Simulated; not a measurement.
# Cr2Fe2O6Na2CdPb, a composed functional +U: a self-consistent calculation at fixed positions

Program: an electronic-structure code (development build), plane waves with its own PAW datasets. The cell is a stack of two films. It was generated, and needn't be a real material.

## Input

Lengths are in Å, energies in eV and positions fractional. Keys for the starting density, mixing and convergence are left out.

```yaml
crystal:
  lattice:
    - [5.13148, 0.007478, -0.003134]
    - [2.572216, 4.429621, 0.01249]
    - [-0.005756, 0.029813, 9.448666]
  atoms:
    - { symbol: Cr, position: [0.004853, 0.975862, 0.266003], spin: 3.0 }
    - { symbol: Cr, position: [0.325173, 0.313652, 0.21216], spin: 3.0 }
    - { symbol: Fe, position: [0.656832, 0.654709, 0.448403], spin: 4.0 }
    - { symbol: Fe, position: [0.659852, 0.646361, 0.027611], spin: 4.0 }
    - { symbol: O, position: [0.290378, 0.676227, 0.12413], spin: 0.0 }
    - { symbol: O, position: [0.002848, 0.28648, 0.123512], spin: 0.0 }
    - { symbol: O, position: [0.668191, 0.004164, 0.126909], spin: 0.0 }
    - { symbol: O, position: [0.017819, 0.63824, 0.354154], spin: 0.0 }
    - { symbol: O, position: [0.307088, 0.012969, 0.34912], spin: 0.0 }
    - { symbol: O, position: [0.637592, 0.305633, 0.354288], spin: 0.0 }
    - { symbol: Na, position: [0.441813, 0.290231, 0.690877], spin: 0.0 }
    - { symbol: Cd, position: [0.775128, 0.617864, 0.806356], spin: 0.0 }
    - { symbol: Pb, position: [0.103066, 0.954129, 0.922487], spin: 0.0 }
    - { symbol: Na, position: [0.112683, 0.959752, 0.577662], spin: 0.0 }
kpoints:
  mp_grid: { grid: [4, 4, 2], shift: [0.0, 0.0, 0.5] }
magnetization:
  spin_polarized: true
scf:
  occupations: { method: fermi_dirac, width: 0.0142 }
hamiltonian:
  pseudopotentials: { kind: paw }
  xc: { exchange: { pbe: 0.54, rpbe: 0.46 }, correlation: pbe }
  hubbard:
    projectors: all-electron-ortho-atomic
    sites:
      - { species: Cr, l: d, u_eff: 2.93 }
      - { species: Fe, l: d, u_eff: 3.57 }
basis:
  ecutwfc: 420
```

## Result

- Free energy: -42271.9802 eV per cell, -3019.4272 eV per atom (its zero depends on the PAW datasets)
- Energy extrapolated to zero smearing: -42271.9793 eV per cell
- Valence electrons: 148
- k-points at the start of the run: 16
- Spin: collinear
- Total spin moment of the cell: about 2.8 μB

Electrons near each atom are the smooth valence density's integral over a sphere (radii in Å: Cr 1.40, Fe 1.40, O 0.95, Na 1.40, Cd 1.40, Pb 1.40). The spheres may overlap, only waves up to 11 Å⁻¹ are summed, and the values aren't ionic charges. The spin moments are the program's own, from other spheres that don't overlap.

| Atom | Electrons | Spin moment, μB |
|---|---|---|
| Cr 1 | 14.25 | -2.11 |
| Cr 2 | 14.07 | -2.20 |
| Fe 3 | 15.24 | 3.37 |
| Fe 4 | 15.80 | 3.13 |
| O 5 | 5.73 | 0.08 |
| O 6 | 5.71 | 0.13 |
| O 7 | 5.68 | 0.16 |
| O 8 | 5.67 | 0.23 |
| O 9 | 5.73 | 0.13 |
| O 10 | 5.65 | 0.17 |
| Na 11 | 8.25 | 0.00 |
| Cd 12 | 19.01 | 0.01 |
| Pb 13 | 12.04 | -0.01 |
| Na 14 | 8.31 | 0.00 |

Long-wave Fourier components of the smooth valence density, as its integral over the cell times exp(-iG·r), in electrons:

| h k l | d, Å | Re | Im |
|---|---|---|---|
| 0 0 1 | 9.448 | 11.6 | -24.2 |
| 0 0 2 | 4.724 | -10.6 | 8.17 |
| 1 1 0 | 4.445 | -1.99 | -22.4 |
| 1 0 0 | 4.434 | 2.19 | 12.4 |
| 0 1 0 | 4.426 | -4.07 | 19.6 |
| 1 1 1 | 4.026 | 7.27 | -12.9 |
| 1 0 -1 | 4.020 | 17.0 | 5.35 |
| 1 1 -1 | 4.019 | -14.0 | 1.82 |
| 0 1 1 | 4.018 | -13.1 | -4.28 |
| 1 0 1 | 4.007 | -9.53 | 2.96 |
| 0 1 -1 | 3.998 | 6.68 | 14.3 |
| 1 1 2 | 3.241 | 21.0 | -31.9 |
| 0 1 2 | 3.240 | -18.7 | 19.0 |
| 1 0 -2 | 3.240 | 9.08 | 3.69 |

This state isn't known to be the ground state.
